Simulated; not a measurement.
# Y2V2O8, a composed functional: a self-consistent calculation at fixed positions

Program: an electronic-structure code (development build), plane waves with its own PAW datasets. The cell matches entry 9009764 of the Crystallography Open Database, at 1.016 times its volume per atom.

## Input

Lengths are in Å, energies in eV and positions fractional. Keys for the starting density, mixing and convergence are left out.

```yaml
crystal:
  lattice:
    - [-3.57853316, 3.57853316, 3.16177579]
    - [3.57853316, -3.57853316, 3.16177579]
    - [3.57853316, 3.57853316, -3.16177579]
  atoms:
    - { symbol: "Y", position: [0.875, 0.125, 0.75] }
    - { symbol: "Y", position: [0.125, 0.875, 0.25] }
    - { symbol: V, position: [0.625, 0.375, 0.25] }
    - { symbol: V, position: [0.375, 0.625, 0.75] }
    - { symbol: O, position: [0.635, 0.2008, 0.4342] }
    - { symbol: O, position: [0.2008, 0.2666, 0.5658] }
    - { symbol: O, position: [0.2666, 0.2008, 0.0658] }
    - { symbol: O, position: [0.2008, 0.635, 0.9342] }
    - { symbol: O, position: [0.365, 0.7992, 0.5658] }
    - { symbol: O, position: [0.7992, 0.365, 0.0658] }
    - { symbol: O, position: [0.7334, 0.7992, 0.9342] }
    - { symbol: O, position: [0.7992, 0.7334, 0.4342] }
kpoints:
  mp_grid: { grid: [4, 4, 4], shift: [0.5, 0.5, 0.5] }
magnetization:
  spin_polarized: false
scf:
  occupations: { method: fermi_dirac }
  lower_state_search: "off"
hamiltonian:
  pseudopotentials: { kind: paw }
  xc: { exchange: r2scan, correlation: pbesol }
basis:
  ecutwfc: 500
```

## Result

- Free energy: -18153.0522 eV per cell, -1512.7543 eV per atom (its zero depends on the PAW datasets)
- Energy extrapolated to zero smearing: -18153.0522 eV per cell
- Valence electrons: 96
- k-points at the start of the run: 11
- Spin: not polarised

Electrons near each atom are the smooth valence density's integral over a sphere (radii in Å: Y 1.40, V 1.40, O 0.95). The spheres may overlap, only waves up to 11 Å⁻¹ are summed, and the values aren't ionic charges.

| Atom | Electrons |
|---|---|
| Y 1 | 8.81 |
| Y 2 | 8.81 |
| V 3 | 14.70 |
| V 4 | 14.70 |
| O 5 | 5.79 |
| O 6 | 5.79 |
| O 7 | 5.79 |
| O 8 | 5.79 |
| O 9 | 5.79 |
| O 10 | 5.79 |
| O 11 | 5.79 |
| O 12 | 5.79 |

Long-wave Fourier components of the smooth valence density, as its integral over the cell times exp(-iG·r), in electrons:

| h k l | d, Å | Re | Im |
|---|---|---|---|
| 0 1 0 | 4.739 | -5.54 | 0.00 |
| 0 1 -1 | 4.739 | 5.54 | 0.00 |
| 1 0 0 | 4.739 | -5.54 | 0.00 |
| 1 0 -1 | 4.739 | -5.54 | 0.00 |
| 1 -1 1 | 3.579 | -36.8 | 0.00 |
| 1 -1 -1 | 3.579 | 36.8 | 0.00 |
| 0 1 1 | 2.856 | -14.4 | 0.00 |
| 0 1 -2 | 2.856 | 14.4 | 0.00 |
| 1 0 1 | 2.856 | 14.4 | 0.00 |
| 1 0 -2 | 2.856 | 14.4 | 0.00 |
| 1 -2 0 | 2.856 | 14.4 | 0.00 |
| 1 -2 1 | 2.856 | 14.4 | 0.00 |
| 2 -1 0 | 2.856 | 14.4 | 0.00 |
| 2 -1 -1 | 2.856 | -14.4 | 0.00 |

This state isn't known to be the ground state.
